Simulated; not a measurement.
# PbTiO3, a composed functional: a self-consistent calculation at fixed positions

Program: an electronic-structure code (development build), plane waves with its own PAW datasets. The cell matches entry 2107529 of the Crystallography Open Database, at 0.997 times its volume per atom.

## Input

Lengths are in Å, energies in eV and positions fractional. Keys for the starting density, mixing and convergence are left out.

```yaml
crystal:
  lattice:
    - [3.95912684, 0.0, 0.0]
    - [0.0, 3.95912684, 0.0]
    - [0.0, 0.0, 3.95912684]
  atoms:
    - { symbol: Pb, position: [0.0, 0.0, 0.0] }
    - { symbol: Ti, position: [0.5, 0.5, 0.5] }
    - { symbol: O, position: [0.0, 0.5, 0.5] }
    - { symbol: O, position: [0.5, 0.0, 0.5] }
    - { symbol: O, position: [0.5, 0.5, 0.0] }
kpoints:
  mp_grid: { grid: [3, 3, 3], shift: [0, 0, 0] }
magnetization:
  spin_polarized: false
scf:
  occupations: { method: methfessel_paxton, width: 0.1529 }
hamiltonian:
  pseudopotentials: { kind: paw }
  xc: { preset: r2scan0, exx: 0.053 }
basis:
  ecutwfc: 500
```

## Result

The hybrid ran on the mesh above. Its free energy and density were then corrected to a 5×5×5 mesh, by adding the change that an r2SCAN run showed between the two meshes.

- Free energy: -16134.5844 eV per cell, -3226.9169 eV per atom (its zero depends on the PAW datasets)
- Valence electrons: 44
- k-points at the start of the run: 4
- Spin: not polarised

Electrons near each atom are the smooth valence density's integral over a sphere (radii in Å: Pb 1.40, Ti 1.40, O 0.95). The spheres may overlap, only waves up to 11 Å⁻¹ are summed, and the values aren't ionic charges.

| Atom | Electrons |
|---|---|
| Pb 1 | 11.75 |
| Ti 2 | 11.74 |
| O 3 | 5.73 |
| O 4 | 5.73 |
| O 5 | 5.73 |

Long-wave Fourier components of the smooth valence density, as its integral over the cell times exp(-iG·r), in electrons:

| h k l | d, Å | Re | Im |
|---|---|---|---|
| 0 0 1 | 3.959 | -4.34 | 0.00 |
| 0 1 0 | 3.959 | -4.34 | 0.00 |
| 1 0 0 | 3.959 | -4.34 | 0.00 |
| 0 1 1 | 2.800 | 9.31 | 0.00 |
| 0 1 -1 | 2.800 | 9.31 | 0.00 |
| 1 0 1 | 2.800 | 9.31 | 0.00 |
| 1 0 -1 | 2.800 | 9.31 | 0.00 |
| 1 1 0 | 2.800 | 9.31 | 0.00 |
| 1 -1 0 | 2.800 | 9.31 | 0.00 |
| 1 1 1 | 2.286 | 10.6 | 0.00 |
| 1 1 -1 | 2.286 | 10.6 | 0.00 |
| 1 -1 1 | 2.286 | 10.6 | 0.00 |
| 1 -1 -1 | 2.286 | 10.6 | 0.00 |
| 0 0 2 | 1.980 | 17.9 | 0.00 |

This state isn't known to be the ground state.
